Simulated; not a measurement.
# SNb, r2SCAN: a self-consistent calculation at fixed positions

Program: an electronic-structure code (development build), plane waves with its own PAW datasets. The system is an isolated atom, molecule or cluster in a periodic box.

## Input

Lengths are in Å, energies in eV and positions fractional. Keys for the starting density, mixing and convergence are left out.

```yaml
crystal:
  lattice:
    - [12.015999, 0.0, 0.0]
    - [0.0, 12.858345, 0.0]
    - [0.0, 0.0, 13.33446]
  atoms:
    - { symbol: S, position: [0.734197, 0.801413, 0.383653] }
    - { symbol: Nb, position: [0.626139, 0.8961, 0.593403] }
kpoints:
  mp_grid: { grid: [1, 1, 1], shift: [0.0, 0.0, 0.0] }
magnetization:
  spin_polarized: false
scf:
  occupations: { method: fermi_dirac }
  lower_state_search: "off"
hamiltonian:
  pseudopotentials: { kind: paw }
  xc: r2scan
basis:
  ecutwfc: 500
```

## Result

- Free energy: -5458.8765 eV per cell, -2729.4383 eV per atom (its zero depends on the PAW datasets)
- Energy extrapolated to zero smearing: -5458.7261 eV per cell
- Valence electrons: 19
- k-points at the start of the run: 1
- Spin: not polarised

Electrons near each atom are the smooth valence density's integral over a sphere (radii in Å: S 1.32, Nb 1.40). The spheres may overlap, only waves up to 11 Å⁻¹ are summed, and the values aren't ionic charges.

| Atom | Electrons |
|---|---|
| S 1 | 4.84 |
| Nb 2 | 10.82 |

Long-wave Fourier components of the smooth valence density, as its integral over the cell times exp(-iG·r), in electrons:

| h k l | d, Å | Re | Im |
|---|---|---|---|
| 0 0 1 | 13.335 | -14.7 | 2.53 |
| 0 1 0 | 12.858 | 11.5 | 13.1 |
| 1 0 0 | 12.016 | -8.97 | 14.6 |
| 0 1 1 | 9.256 | -9.34 | -6.30 |
| 0 1 -1 | 9.256 | -8.85 | -13.8 |
| 1 0 1 | 8.926 | 6.47 | -15.2 |
| 1 0 -1 | 8.926 | 7.92 | -7.23 |
| 1 1 0 | 8.779 | -16.9 | 2.87 |
| 1 -1 0 | 8.779 | 3.89 | 13.8 |
| 1 1 1 | 7.333 | 13.1 | -4.66 |
| 1 1 -1 | 7.333 | 13.2 | 0.26 |
| 1 -1 1 | 7.333 | -7.12 | -14.8 |
| 1 -1 -1 | 7.333 | 1.88 | -6.98 |
| 0 0 2 | 6.667 | 5.03 | -4.69 |

This state isn't known to be the ground state.
